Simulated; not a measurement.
# K2TeBr6, r2SCAN: a self-consistent calculation at fixed positions

Program: an electronic-structure code (development build), plane waves with its own PAW datasets. The cell is a slab in vacuum. It was generated, and needn't be a real material.

## Input

Lengths are in Å, energies in eV and positions fractional. Keys for the starting density, mixing and convergence are left out.

```yaml
crystal:
  lattice:
    - [7.855658, 0.0, 0.0]
    - [-3.78632, -6.712462, 0.0]
    - [0.0, 0.0, 22.25539842]
  atoms:
    - { symbol: K, position: [0.401952, 0.652203, 0.4805297] }
    - { symbol: K, position: [0.070723, 0.942163, 0.61807019] }
    - { symbol: Te, position: [0.995254, 0.930184, 0.38192981] }
    - { symbol: Br, position: [0.400923, 0.152429, 0.46976357] }
    - { symbol: Br, position: [0.863992, 0.11601, 0.45014095] }
    - { symbol: Br, position: [0.018069, 0.43459, 0.60353586] }
    - { symbol: Br, position: [0.554823, 0.488694, 0.60444298] }
    - { symbol: Br, position: [0.572933, 0.933557, 0.60389711] }
    - { symbol: Br, position: [0.870619, 0.647361, 0.45223768] }
kpoints:
  mp_grid: { grid: [3, 3, 1], shift: [0.0, 0.5, 0.0] }
magnetization:
  spin_polarized: false
scf:
  occupations: { method: gaussian, width: 0.0119 }
  lower_state_search: "off"
hamiltonian:
  pseudopotentials: { kind: paw }
  xc: r2scan
efield:
  axis: 3
  dipole_correction: true
basis:
  ecutwfc: 500
```

## Result

- Free energy: -26842.0773 eV per cell, -2982.4530 eV per atom (its zero depends on the PAW datasets)
- Energy extrapolated to zero smearing: -26842.0773 eV per cell
- Valence electrons: 76
- k-points at the start of the run: 5
- Spin: not polarised

Electrons near each atom are the smooth valence density's integral over a sphere (radii in Å: K 1.40, Te 1.40, Br 1.40). The spheres may overlap, only waves up to 11 Å⁻¹ are summed, and the values aren't ionic charges.

| Atom | Electrons |
|---|---|
| K 1 | 7.78 |
| K 2 | 7.76 |
| Te 3 | 13.94 |
| Br 4 | 5.96 |
| Br 5 | 5.96 |
| Br 6 | 5.92 |
| Br 7 | 5.87 |
| Br 8 | 5.88 |
| Br 9 | 6.04 |

Long-wave Fourier components of the smooth valence density, as the integral over the cell of the density times exp(-iG·r), in electrons:

| h k l | d, Å | Re | Im |
|---|---|---|---|
| 0 0 1 | 22.255 | -63.4 | 1.48 |
| 0 0 2 | 11.128 | 32.4 | -0.49 |
| 0 0 3 | 7.418 | 0.56 | -3.79 |
| 1 0 0 | 6.842 | 12.4 | 2.07 |
| 1 -1 0 | 6.718 | 15.3 | -4.11 |
| 0 1 0 | 6.713 | 13.6 | 10.2 |
| 1 0 1 | 6.540 | -6.22 | -9.98 |
| 1 0 -1 | 6.540 | -9.32 | 6.97 |
| 1 -1 1 | 6.431 | -14.6 | -5.25 |
| 1 -1 -1 | 6.431 | -7.86 | 9.80 |
| 0 1 1 | 6.426 | -7.16 | -15.8 |
| 0 1 -1 | 6.426 | -11.9 | -0.08 |
| 1 0 2 | 5.829 | -5.82 | 12.5 |
| 1 0 -2 | 5.829 | -0.92 | -12.4 |

This state isn't known to be the ground state.
